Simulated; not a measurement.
# NTa, PBE: a self-consistent calculation at fixed positions

Program: an electronic-structure code (development build), plane waves with its own PAW datasets. The cell matches entry 1538016 of the Crystallography Open Database, at 0.963 times its volume per atom.

## Input

Lengths are in Å, energies in eV and positions fractional. Keys for the starting density, mixing and convergence are left out.

```yaml
crystal:
  lattice:
    - [2.90166904, 0.0, 0.0]
    - [-1.45083452, 2.51291649, 0.0]
    - [0.0, 0.0, 2.84734916]
  atoms:
    - { symbol: "N", position: [0.0, 0.0, 0.0] }
    - { symbol: Ta, position: [0.3333, 0.6667, 0.5] }
kpoints:
  mp_grid: { grid: [7, 7, 6], shift: [0.0, 0.0, 0.5] }
magnetization:
  spin_polarized: false
scf:
  occupations: { method: fermi_dirac }
  lower_state_search: "off"
hamiltonian:
  pseudopotentials: { kind: paw }
  xc: pbe
basis:
  ecutwfc: 420
```

## Result

- Free energy: -10318.4656 eV per cell, -5159.2328 eV per atom (its zero depends on the PAW datasets)
- Energy extrapolated to zero smearing: -10318.4642 eV per cell
- Valence electrons: 18
- k-points at the start of the run: 48
- Spin: not polarised

Electrons near each atom are the smooth valence density's integral over a sphere (radii in Å: N 1.02, Ta 1.40). The spheres may overlap, only waves up to 11 Å⁻¹ are summed, and the values aren't ionic charges.

| Atom | Electrons |
|---|---|
| N 1 | 5.11 |
| Ta 2 | 11.82 |

Long-wave Fourier components of the smooth valence density, as its integral over the cell times exp(-iG·r), in electrons:

| h k l | d, Å | Re | Im |
|---|---|---|---|
| 0 0 1 | 2.847 | -3.01 | 0.00 |
| 1 -1 0 | 2.513 | 0.24 | 4.44 |
| 0 1 0 | 2.513 | 0.24 | 4.44 |
| 1 0 0 | 2.513 | 0.24 | -4.44 |
| 1 -1 1 | 1.884 | 3.41 | -2.58 |
| 1 -1 -1 | 1.884 | 3.41 | -2.58 |
| 0 1 1 | 1.884 | 3.41 | -2.58 |
| 0 1 -1 | 1.884 | 3.41 | -2.58 |
| 1 0 1 | 1.884 | 3.41 | 2.58 |
| 1 0 -1 | 1.884 | 3.41 | 2.58 |
| 1 -2 0 | 1.451 | 2.36 | 0.00 |
| 2 -1 0 | 1.451 | 2.36 | 0.00 |
| 1 1 0 | 1.451 | 2.36 | 0.00 |
| 0 0 2 | 1.424 | 2.25 | 0.00 |

This state isn't known to be the ground state.
